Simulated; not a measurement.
# YClO6H3, a composed functional: a self-consistent calculation at fixed positions

Program: an electronic-structure code (development build), plane waves with its own PAW datasets. The cell is a known structure type with other elements put in, then strained and with its atoms displaced. It was generated, and needn't be a real material.

## Input

Lengths are in Å, energies in eV and positions fractional. Keys for the starting density, mixing and convergence are left out.

```yaml
crystal:
  lattice:
    - [4.652107, 0.050093, 0.036529]
    - [2.313712, 4.855127, 0.161067]
    - [1.331053, 2.158592, 4.850466]
  atoms:
    - { symbol: "Y", position: [0.991412, 0.002716, 0.989632] }
    - { symbol: Cl, position: [0.51901, 0.541383, 0.467279] }
    - { symbol: O, position: [0.772381, 0.440172, 0.724053] }
    - { symbol: O, position: [0.527646, 0.90763, 0.306048] }
    - { symbol: O, position: [0.522319, 0.136954, 0.65677] }
    - { symbol: H, position: [0.697085, 0.125762, 0.702695] }
    - { symbol: O, position: [0.246698, 0.597164, 0.215524] }
    - { symbol: O, position: [0.830209, 0.359561, 0.278899] }
    - { symbol: H, position: [0.914412, 0.271855, 0.464051] }
    - { symbol: O, position: [0.184367, 0.662097, 0.697803] }
    - { symbol: H, position: [0.240138, 0.537335, 0.885353] }
kpoints:
  mp_grid: { grid: [4, 4, 4], shift: [0.5, 0.0, 0.0] }
magnetization:
  spin_polarized: false
scf:
  occupations: { method: fermi_dirac, width: 0.0111 }
  lower_state_search: "off"
hamiltonian:
  pseudopotentials: { kind: paw }
  xc: { exchange: { pbe: 0.48, b88: 0.52 }, correlation: pbesol }
basis:
  ecutwfc: 420
```

## Result

- Free energy: -8398.6482 eV per cell, -763.5135 eV per atom (its zero depends on the PAW datasets)
- Energy extrapolated to zero smearing: -8398.6468 eV per cell
- Valence electrons: 57
- k-points at the start of the run: 32
- Spin: not polarised

Electrons near each atom are the smooth valence density's integral over a sphere (radii in Å: Y 1.40, Cl 1.28, O 0.95, H 0.66). The spheres may overlap, only waves up to 11 Å⁻¹ are summed, and the values aren't ionic charges.

| Atom | Electrons |
|---|---|
| Y 1 | 9.39 |
| Cl 2 | 7.32 |
| O 3 | 5.71 |
| O 4 | 5.58 |
| O 5 | 5.88 |
| H 6 | 1.40 |
| O 7 | 5.70 |
| O 8 | 5.82 |
| H 9 | 1.06 |
| O 10 | 5.85 |
| H 11 | 1.13 |

Long-wave Fourier components of the smooth valence density, as its integral over the cell times exp(-iG·r), in electrons:

| h k l | d, Å | Re | Im |
|---|---|---|---|
| 0 0 1 | 4.774 | -4.80 | -0.20 |
| 0 1 0 | 4.358 | -4.97 | 0.53 |
| 0 1 1 | 4.264 | 11.9 | 1.32 |
| 1 0 0 | 4.173 | -1.86 | 2.58 |
| 1 1 1 | 3.888 | -1.32 | 3.46 |
| 1 1 0 | 3.809 | 12.3 | 0.47 |
| 1 0 1 | 3.225 | 10.5 | -1.40 |
| 1 0 -1 | 3.065 | 11.9 | -3.90 |
| 0 1 -1 | 2.692 | 2.56 | 1.22 |
| 1 2 1 | 2.659 | -1.29 | 1.92 |
| 0 1 2 | 2.625 | 8.39 | 1.11 |
| 1 1 2 | 2.572 | 11.9 | -0.86 |
| 1 -1 0 | 2.571 | -12.4 | 1.24 |
| 1 -1 -1 | 2.510 | -2.81 | 1.61 |

This state isn't known to be the ground state.
